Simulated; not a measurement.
# SnErAu, r2SCAN +U: a self-consistent calculation at fixed positions

Program: an electronic-structure code (development build), plane waves with its own PAW datasets. The cell is strained, with displaced atoms. It was generated, and needn't be a real material.

## Input

Lengths are in Å, energies in eV and positions fractional. Keys for the starting density, mixing and convergence are left out.

```yaml
crystal:
  lattice:
    - [-0.054088, 3.188973, 3.237507]
    - [3.126013, 0.026196, 3.157223]
    - [3.195766, 3.178442, -0.043556]
  atoms:
    - { symbol: Sn, position: [0.943067, 0.040064, 0.996788] }
    - { symbol: Er, position: [0.477759, 0.473491, 0.555874] }
    - { symbol: Au, position: [0.310178, 0.168171, 0.318263] }
kpoints:
  mp_grid: { grid: [5, 5, 5], shift: [0.0, 0.0, 0.5] }
magnetization:
  spin_polarized: false
scf:
  occupations: { method: fermi_dirac }
hamiltonian:
  pseudopotentials: { kind: paw }
  xc: r2scan
  hubbard:
    projectors: all-electron-ortho-atomic
    sites: [{ species: Au, l: d, u_eff: 7.42 }]
basis:
  ecutwfc: 500
```

## Result

- Free energy: -31298.0089 eV per cell, -10432.6696 eV per atom (its zero depends on the PAW datasets)
- Energy extrapolated to zero smearing: -31297.8147 eV per cell
- Valence electrons: 55
- k-points at the start of the run: 63
- Spin: not polarised

Electrons near each atom are the smooth valence density's integral over a sphere (radii in Å: Sn 1.40, Er 1.40, Au 1.40). The spheres may overlap, only waves up to 11 Å⁻¹ are summed, and the values aren't ionic charges.

| Atom | Electrons |
|---|---|
| Sn 1 | 12.61 |
| Er 2 | 20.23 |
| Au 3 | 18.46 |

Eigenvalues of the Hubbard occupation matrices (for one spin):

- Au 3 5d: 0.96 0.97 0.97 0.97 0.97

Long-wave Fourier components of the smooth valence density, as its integral over the cell times exp(-iG·r), in electrons:

| h k l | d, Å | Re | Im |
|---|---|---|---|
| 1 0 0 | 3.741 | -12.4 | -11.8 |
| 0 0 1 | 3.725 | -11.5 | -6.73 |
| 1 1 1 | 3.659 | -2.84 | 15.0 |
| 0 1 0 | 3.619 | -0.10 | -16.9 |
| 1 1 0 | 3.217 | 10.7 | 3.79 |
| 0 1 1 | 3.186 | 10.8 | -5.80 |
| 1 0 1 | 3.170 | 14.1 | 8.91 |
| 1 0 -1 | 2.309 | 25.1 | 8.10 |
| 2 1 1 | 2.271 | 23.7 | -1.42 |
| 1 1 2 | 2.253 | 23.0 | -9.22 |
| 0 1 -1 | 2.245 | 20.8 | 11.0 |
| 1 -1 0 | 2.241 | 21.7 | -3.46 |
| 1 2 1 | 2.221 | 25.4 | 2.47 |
| 2 1 0 | 1.962 | -2.92 | 4.49 |

This state isn't known to be the ground state.
